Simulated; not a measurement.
# Pt4Er2, r2SCAN +U: a self-consistent calculation at fixed positions

Program: an electronic-structure code (development build), plane waves with its own PAW datasets. The cell is a known structure type with other elements put in, then strained and with its atoms displaced. It was generated, and needn't be a real material.

## Input

Lengths are in Å, energies in eV and positions fractional. Keys for the starting density, mixing and convergence are left out.

```yaml
crystal:
  lattice:
    - [0.14967, 3.749678, 3.65917]
    - [3.719882, 0.109903, 3.698937]
    - [3.857187, 3.926751, -0.027402]
  atoms:
    - { symbol: Pt, position: [0.620042, 0.632851, 0.617668] }
    - { symbol: Pt, position: [0.126164, 0.627404, 0.624047] }
    - { symbol: Pt, position: [0.621081, 0.622337, 0.134694] }
    - { symbol: Pt, position: [0.618727, 0.133712, 0.631094] }
    - { symbol: Er, position: [0.000549, 0.010427, 0.990702] }
    - { symbol: Er, position: [0.256435, 0.240868, 0.265664] }
kpoints:
  mp_grid: { grid: [4, 4, 4], shift: [0.0, 0.5, 0.0] }
magnetization:
  spin_polarized: false
scf:
  occupations: { method: fermi_dirac }
hamiltonian:
  pseudopotentials: { kind: paw }
  xc: r2scan
  hubbard:
    projectors: all-electron-ortho-atomic
    sites: [{ species: Pt, l: d, u_eff: 4.55 }]
basis:
  ecutwfc: 500
```

## Result

- Free energy: -74339.0601 eV per cell, -12389.8433 eV per atom (its zero depends on the PAW datasets)
- Energy extrapolated to zero smearing: -74338.6683 eV per cell
- Valence electrons: 116
- k-points at the start of the run: 32
- Spin: not polarised

Electrons near each atom are the smooth valence density's integral over a sphere (radii in Å: Pt 1.40, Er 1.40). The spheres may overlap, only waves up to 11 Å⁻¹ are summed, and the values aren't ionic charges.

| Atom | Electrons |
|---|---|
| Pt 1 | 17.41 |
| Pt 2 | 17.50 |
| Pt 3 | 17.38 |
| Pt 4 | 17.47 |
| Er 5 | 20.04 |
| Er 6 | 20.05 |

Eigenvalues of the Hubbard occupation matrices (for one spin):

- Pt 1 5d: 0.89 0.89 0.92 0.94 0.94
- Pt 2 5d: 0.87 0.88 0.92 0.95 0.95
- Pt 3 5d: 0.89 0.90 0.92 0.94 0.94
- Pt 4 5d: 0.87 0.89 0.92 0.94 0.95

Long-wave Fourier components of the smooth valence density, as its integral over the cell times exp(-iG·r), in electrons:

| h k l | d, Å | Re | Im |
|---|---|---|---|
| 0 0 1 | 4.434 | -4.98 | 2.84 |
| 1 1 1 | 4.392 | -2.17 | -1.51 |
| 0 1 0 | 4.225 | -1.46 | 1.19 |
| 1 0 0 | 4.165 | -4.00 | 1.26 |
| 1 0 1 | 3.774 | 1.64 | 3.24 |
| 0 1 1 | 3.706 | 1.61 | 0.49 |
| 1 1 0 | 3.692 | 0.73 | -1.42 |
| 1 1 2 | 2.752 | 27.1 | -2.77 |
| 0 1 -1 | 2.664 | 26.4 | -1.30 |
| 1 2 1 | 2.621 | 26.3 | -0.40 |
| 2 1 1 | 2.616 | 26.2 | -2.21 |
| 1 0 -1 | 2.610 | 26.2 | -0.14 |
| 1 -1 0 | 2.549 | 25.6 | -0.59 |
| 1 0 2 | 2.328 | 26.4 | 24.5 |

This state isn't known to be the ground state.
